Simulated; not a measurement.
# PbMnRh2, PBE with spin-orbit coupling: a self-consistent calculation at fixed positions

Program: an electronic-structure code (development build), plane waves with its own PAW datasets. The cell is strained, with displaced atoms. It was generated, and needn't be a real material.

## Input

Lengths are in Å, energies in eV and positions fractional. Keys for the starting density, mixing and convergence are left out.

```yaml
crystal:
  lattice:
    - [-0.037445, 3.170729, 3.111294]
    - [3.191592, -0.034665, 3.108514]
    - [3.186983, 3.16334, -0.030056]
  atoms:
    - { symbol: Pb, position: [0.429967, 0.503927, 0.556045] }
    - { symbol: Mn, position: [0.960867, 0.004195, 0.042397], spin: 4.5, spin_axis: [0.94073, 0.2516, -0.22744] }
    - { symbol: Rh, position: [0.260637, 0.255103, 0.24928], spin: 1, spin_axis: [0.94073, 0.2516, -0.22744] }
    - { symbol: Rh, position: [0.752818, 0.733937, 0.767935], spin: 1, spin_axis: [0.94073, 0.2516, -0.22744] }
kpoints:
  mp_grid: { grid: [5, 5, 5], shift: [0.5, 0.5, 0.0] }
magnetization:
  noncollinear: true
  spin_orbit: true
scf:
  occupations: { method: fermi_dirac }
hamiltonian:
  pseudopotentials: { kind: paw_fr }
  xc: pbe
basis:
  ecutwfc: 420
```

## Result

- Free energy: -28653.2263 eV per cell, -7163.3066 eV per atom (its zero depends on the PAW datasets)
- Energy extrapolated to zero smearing: -28653.1926 eV per cell
- Valence electrons: 63
- k-points at the start of the run: 125
- Spin: spinor wavefunctions
- Total spin moment of the cell: about (3.8, 2.4, -0.9) μB

Electrons near each atom are the smooth valence density's integral over a sphere (radii in Å: Pb 1.40, Mn 1.40, Rh 1.40). The spheres may overlap, only waves up to 11 Å⁻¹ are summed, and the values aren't ionic charges. The spin moments are the program's own, under a smooth weight round each atom that overlaps its neighbours', so an atom can show some of a neighbour's spin and they needn't add up to the total.

| Atom | Electrons | Spin moment (x, y, z), μB |
|---|---|---|
| Pb 1 | 12.42 | 0.00, 0.00, 0.00 |
| Mn 2 | 14.30 | 2.95, 1.82, -0.70 |
| Rh 3 | 16.37 | 0.27, 0.16, -0.06 |
| Rh 4 | 16.36 | 0.27, 0.17, -0.06 |

Long-wave Fourier components of the smooth valence density, as its integral over the cell times exp(-iG·r), in electrons:

| h k l | d, Å | Re | Im |
|---|---|---|---|
| 1 0 0 | 3.680 | 2.45 | -0.97 |
| 0 1 0 | 3.676 | 0.88 | -0.14 |
| 0 0 1 | 3.670 | 4.15 | -0.03 |
| 1 1 1 | 3.623 | 3.38 | -1.15 |
| 0 1 1 | 3.208 | -4.90 | -5.66 |
| 1 0 1 | 3.184 | -3.77 | 2.66 |
| 1 1 0 | 3.125 | -4.61 | 5.69 |
| 1 -1 0 | 2.275 | 28.8 | 3.39 |
| 1 0 -1 | 2.250 | 26.7 | 7.95 |
| 1 1 2 | 2.245 | 28.5 | -5.86 |
| 0 1 -1 | 2.240 | 28.5 | 5.01 |
| 1 2 1 | 2.227 | 28.9 | -0.84 |
| 2 1 1 | 2.220 | 28.0 | 2.45 |
| 1 -1 -1 | 1.939 | 3.70 | 0.80 |

This state isn't known to be the ground state.
